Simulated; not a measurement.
# Cl6Y2, r2SCAN: a self-consistent calculation at fixed positions

Program: an electronic-structure code (development build), plane waves with its own PAW datasets. The cell is strained, with displaced atoms. It was generated, and needn't be a real material.

## Input

Lengths are in Å, energies in eV and positions fractional. Keys for the starting density, mixing and convergence are left out.

```yaml
crystal:
  lattice:
    - [3.498981, 6.090625, 0.058665]
    - [3.388469, -6.026576, 0.050281]
    - [2.20238, 0.017139, -6.031933]
  atoms:
    - { symbol: Cl, position: [0.227007, 0.225391, 0.740976] }
    - { symbol: Cl, position: [0.762396, 0.767451, 0.262293] }
    - { symbol: "Y", position: [0.182225, 0.860392, 0.01176] }
    - { symbol: "Y", position: [0.855249, 0.166757, 0.993303] }
    - { symbol: Cl, position: [0.39748, 0.041737, 0.260857] }
    - { symbol: Cl, position: [0.950306, 0.568879, 0.745472] }
    - { symbol: Cl, position: [0.616482, 0.951969, 0.737979] }
    - { symbol: Cl, position: [0.049619, 0.380283, 0.245821] }
kpoints:
  mp_grid: { grid: [3, 3, 3], shift: [0.0, 0.5, 0.5] }
magnetization:
  spin_polarized: false
scf:
  occupations: { method: fermi_dirac }
  lower_state_search: "off"
hamiltonian:
  pseudopotentials: { kind: paw }
  xc: r2scan
basis:
  ecutwfc: 500
```

## Result

- Free energy: -14240.7098 eV per cell, -1780.0887 eV per atom (its zero depends on the PAW datasets)
- Energy extrapolated to zero smearing: -14240.7098 eV per cell
- Valence electrons: 64
- k-points at the start of the run: 14
- Spin: not polarised

Electrons near each atom are the smooth valence density's integral over a sphere (radii in Å: Cl 1.28, Y 1.40). The spheres may overlap, only waves up to 11 Å⁻¹ are summed, and the values aren't ionic charges.

| Atom | Electrons |
|---|---|
| Cl 1 | 6.25 |
| Cl 2 | 6.22 |
| Y 3 | 8.68 |
| Y 4 | 8.79 |
| Cl 5 | 6.27 |
| Cl 6 | 6.23 |
| Cl 7 | 6.23 |
| Cl 8 | 6.27 |

Long-wave Fourier components of the smooth valence density, as its integral over the cell times exp(-iG·r), in electrons:

| h k l | d, Å | Re | Im |
|---|---|---|---|
| 0 0 1 | 6.066 | 15.4 | -0.22 |
| 1 -1 0 | 6.058 | -8.96 | 2.04 |
| 1 0 0 | 5.775 | 12.0 | -0.45 |
| 0 1 0 | 5.690 | 12.6 | -2.10 |
| 1 0 1 | 4.965 | 8.15 | -0.53 |
| 0 1 1 | 4.914 | 10.3 | -2.12 |
| 1 -1 -1 | 4.288 | -4.90 | 1.08 |
| 1 -1 1 | 4.284 | -6.89 | -0.27 |
| 1 0 -1 | 3.682 | 7.12 | -1.45 |
| 0 1 -1 | 3.659 | 4.47 | -0.10 |
| 2 -1 0 | 3.459 | -14.5 | 2.38 |
| 1 -2 0 | 3.404 | -12.2 | -0.65 |
| 1 1 1 | 3.363 | 8.65 | -2.83 |
| 2 -1 1 | 3.258 | 11.7 | 0.39 |

This state isn't known to be the ground state.
